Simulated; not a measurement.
# BaF6CrO, a composed functional: a self-consistent calculation at fixed positions

Program: an electronic-structure code (development build), plane waves with its own PAW datasets. The cell is a crystal's, with a point defect. It was generated, and needn't be a real material.

## Input

Lengths are in Å, energies in eV and positions fractional. Keys for the starting density, mixing and convergence are left out.

```yaml
crystal:
  lattice:
    - [3.776698, 2.149693, 2.423689]
    - [-3.805596, 2.18746, 2.434613]
    - [0.018258, -4.386014, 2.472598]
  atoms:
    - { symbol: Ba, position: [0.531195, 0.519895, 0.533593] }
    - { symbol: F, position: [0.282138, 0.901675, 0.264711] }
    - { symbol: F, position: [0.268465, 0.237521, 0.895145] }
    - { symbol: F, position: [0.917937, 0.274306, 0.264881] }
    - { symbol: F, position: [0.708928, 0.132685, 0.711757] }
    - { symbol: F, position: [0.077426, 0.767533, 0.745461] }
    - { symbol: F, position: [0.767243, 0.719378, 0.104633] }
    - { symbol: Cr, position: [0.974432, 0.978062, 0.998446] }
    - { symbol: O, position: [0.52892, 0.05492, 0.94] }
kpoints:
  mp_grid: { grid: [4, 4, 4], shift: [0.0, 0.5, 0.0] }
magnetization:
  spin_polarized: false
scf:
  occupations: { method: fermi_dirac }
  lower_state_search: "off"
hamiltonian:
  pseudopotentials: { kind: paw }
  xc: { exchange: r2scan, correlation: pbe }
basis:
  ecutwfc: 500
```

## Result

- Free energy: -14771.8958 eV per cell, -1641.3218 eV per atom (its zero depends on the PAW datasets)
- Energy extrapolated to zero smearing: -14771.7794 eV per cell
- Valence electrons: 72
- k-points at the start of the run: 32
- Spin: not polarised

Electrons near each atom are the smooth valence density's integral over a sphere (radii in Å: Ba 1.40, F 0.96, Cr 1.40, O 0.95). The spheres may overlap, only waves up to 11 Å⁻¹ are summed, and the values aren't ionic charges.

| Atom | Electrons |
|---|---|
| Ba 1 | 7.28 |
| F 2 | 6.70 |
| F 3 | 6.74 |
| F 4 | 6.74 |
| F 5 | 6.70 |
| F 6 | 6.81 |
| F 7 | 6.81 |
| Cr 8 | 14.82 |
| O 9 | 5.38 |

Long-wave Fourier components of the smooth valence density, as its integral over the cell times exp(-iG·r), in electrons:

| h k l | d, Å | Re | Im |
|---|---|---|---|
| 0 0 1 | 4.918 | 17.6 | 2.98 |
| 0 1 0 | 4.891 | 18.7 | -0.43 |
| 1 0 0 | 4.856 | 8.46 | 3.98 |
| 0 1 -1 | 3.802 | 13.8 | -1.87 |
| 1 -1 0 | 3.791 | 6.34 | -6.04 |
| 1 0 -1 | 3.769 | 9.05 | 4.29 |
| 0 1 1 | 3.209 | 18.5 | 2.74 |
| 1 0 1 | 3.209 | 9.91 | -2.58 |
| 1 1 0 | 3.181 | 8.06 | 2.32 |
| 1 -1 1 | 3.011 | 15.4 | -2.54 |
| 1 -1 -1 | 2.995 | 8.97 | -2.91 |
| 1 1 -1 | 2.977 | 12.3 | 4.17 |
| 0 0 2 | 2.459 | -3.48 | 1.02 |
| 0 2 0 | 2.446 | -5.02 | -0.75 |

This state isn't known to be the ground state.
